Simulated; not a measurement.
# Ag4Cd4, RPBE: a self-consistent calculation at fixed positions

Program: an electronic-structure code (development build), plane waves with its own PAW datasets. The cell is a known structure type with other elements put in, at an estimated volume, with no exact symmetry. It was generated, and needn't be a real material.

## Input

Lengths are in Å, energies in eV and positions fractional. Keys for the starting density, mixing and convergence are left out.

```yaml
crystal:
  lattice:
    - [3.16683132, 0.05876188, -3.31470304]
    - [0.07610742, 6.62872846, -0.04141534]
    - [3.35880987, 0.01734654, 3.50668159]
  atoms:
    - { symbol: Ag, position: [0.000814, 0.007347, 0.002444] }
    - { symbol: Ag, position: [0.993825, 0.496956, 0.017291] }
    - { symbol: Ag, position: [0.490195, 0.003891, 0.507115] }
    - { symbol: Ag, position: [0.496378, 0.482163, 0.510021] }
    - { symbol: Cd, position: [0.000474, 0.258734, 0.50101] }
    - { symbol: Cd, position: [0.996463, 0.750519, 0.51772] }
    - { symbol: Cd, position: [0.485812, 0.247993, 0.993049] }
    - { symbol: Cd, position: [0.486072, 0.763995, 0.988308] }
kpoints:
  mp_grid: { grid: [4, 3, 4], shift: [0.5, 0.5, 0.5] }
magnetization:
  spin_polarized: false
scf:
  occupations: { method: gaussian, width: 0.0352 }
  lower_state_search: "off"
hamiltonian:
  pseudopotentials: { kind: paw }
  xc: rpbe
basis:
  ecutwfc: 420
```

## Result

- Free energy: -63444.9087 eV per cell, -7930.6136 eV per atom (its zero depends on the PAW datasets)
- Energy extrapolated to zero smearing: -63444.9085 eV per cell
- Valence electrons: 156
- k-points at the start of the run: 24
- Spin: not polarised

Electrons near each atom are the smooth valence density's integral over a sphere (radii in Å: Ag 1.40, Cd 1.40). The spheres may overlap, only waves up to 11 Å⁻¹ are summed, and the values aren't ionic charges.

| Atom | Electrons |
|---|---|
| Ag 1 | 18.12 |
| Ag 2 | 18.09 |
| Ag 3 | 18.11 |
| Ag 4 | 18.11 |
| Cd 5 | 18.84 |
| Cd 6 | 18.77 |
| Cd 7 | 18.83 |
| Cd 8 | 18.78 |

Long-wave Fourier components of the smooth valence density, as its integral over the cell times exp(-iG·r), in electrons:

| h k l | d, Å | Re | Im |
|---|---|---|---|
| 0 1 0 | 6.627 | 0.98 | -3.54 |
| 0 0 1 | 4.851 | -0.01 | 3.70 |
| 1 0 0 | 4.579 | 0.15 | -3.41 |
| 0 1 1 | 3.929 | 0.32 | 2.26 |
| 0 1 -1 | 3.899 | 4.33 | -0.19 |
| 1 1 0 | 3.813 | -2.87 | -0.23 |
| 1 -1 0 | 3.723 | -1.91 | -2.43 |
| 1 0 -1 | 3.406 | -3.37 | 1.94 |
| 0 2 0 | 3.313 | -3.36 | 5.44 |
| 1 0 1 | 3.258 | -2.94 | -4.29 |
| 1 1 -1 | 3.046 | 1.05 | -3.94 |
| 1 -1 -1 | 3.013 | -2.01 | 0.91 |
| 1 1 1 | 2.952 | -1.31 | -1.26 |
| 1 -1 1 | 2.897 | 0.24 | 3.44 |

This state isn't known to be the ground state.
